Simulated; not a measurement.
# O6PdZn, r2SCAN with spin-orbit coupling: a self-consistent calculation at fixed positions

Program: an electronic-structure code (development build), plane waves with its own PAW datasets. The cell is a known structure type with other elements put in, at an estimated volume. It was generated, and needn't be a real material.

## Input

Lengths are in Å, energies in eV and positions fractional. Keys for the starting density, mixing and convergence are left out.

```yaml
crystal:
  lattice:
    - [2.238568, 3.877308, 0.0]
    - [-2.238568, 3.877308, 0.0]
    - [0.0, -2.584872, 4.127403]
  atoms:
    - { symbol: O, position: [0.244, 0.624, 0.775] }
    - { symbol: O, position: [0.907, 0.244, 0.775] }
    - { symbol: O, position: [0.624, 0.907, 0.775] }
    - { symbol: O, position: [0.756, 0.376, 0.225] }
    - { symbol: O, position: [0.093, 0.756, 0.225] }
    - { symbol: O, position: [0.376, 0.093, 0.225] }
    - { symbol: Pd, position: [0.0, 0.0, 0.0], spin: 1, spin_axis: [0.0, -0.53077, 0.84751] }
    - { symbol: Zn, position: [0.5, 0.5, 0.5] }
kpoints:
  mp_grid: { grid: [5, 5, 4], shift: [0.0, 0.0, 0.5] }
magnetization:
  noncollinear: true
  spin_orbit: true
scf:
  occupations: { method: fermi_dirac }
hamiltonian:
  pseudopotentials: { kind: paw_fr }
  xc: r2scan
basis:
  ecutwfc: 500
```

## Result

- Free energy: -13688.9234 eV per cell, -1711.1154 eV per atom (its zero depends on the PAW datasets)
- Energy extrapolated to zero smearing: -13688.8402 eV per cell
- Valence electrons: 66
- k-points at the start of the run: 50
- Spin: spinor wavefunctions
- Total spin moment of the cell: about (0.0, 2.6, -4.2) μB

Electrons near each atom are the smooth valence density's integral over a sphere (radii in Å: O 0.95, Pd 1.40, Zn 1.40). The spheres may overlap, only waves up to 11 Å⁻¹ are summed, and the values aren't ionic charges. The spin moments are the program's own, under a smooth weight round each atom that overlaps its neighbours', so an atom can show some of a neighbour's spin and they needn't add up to the total.

| Atom | Electrons | Spin moment (x, y, z), μB |
|---|---|---|
| O 1 | 5.81 | 0.00, 0.40, -0.64 |
| O 2 | 5.81 | 0.00, 0.40, -0.64 |
| O 3 | 5.81 | 0.00, 0.40, -0.64 |
| O 4 | 5.81 | 0.00, 0.40, -0.64 |
| O 5 | 5.81 | 0.00, 0.40, -0.64 |
| O 6 | 5.81 | 0.00, 0.40, -0.64 |
| Pd 7 | 22.10 | 0.00, 0.50, -0.80 |
| Zn 8 | 13.07 | 0.00, 0.24, -0.39 |

Long-wave Fourier components of the smooth valence density, as its integral over the cell times exp(-iG·r), in electrons:

| h k l | d, Å | Re | Im |
|---|---|---|---|
| 0 0 1 | 4.127 | 8.83 | 0.00 |
| 0 1 0 | 3.700 | 5.27 | 0.00 |
| 1 0 0 | 3.700 | 5.27 | 0.00 |
| 1 1 -1 | 3.700 | 5.27 | 0.00 |
| 0 1 -1 | 3.286 | 23.1 | 0.00 |
| 1 0 -1 | 3.286 | 23.1 | 0.00 |
| 1 1 0 | 3.286 | 23.1 | 0.00 |
| 0 1 1 | 2.419 | 14.9 | 0.00 |
| 1 0 1 | 2.419 | 14.9 | 0.00 |
| 1 1 -2 | 2.419 | 14.9 | 0.00 |
| 1 -1 0 | 2.239 | 5.45 | 0.00 |
| 1 2 -1 | 2.239 | 5.45 | 0.00 |
| 2 1 -1 | 2.239 | 5.45 | 0.00 |
| 0 1 -2 | 2.087 | 0.66 | 0.00 |

This state isn't known to be the ground state.
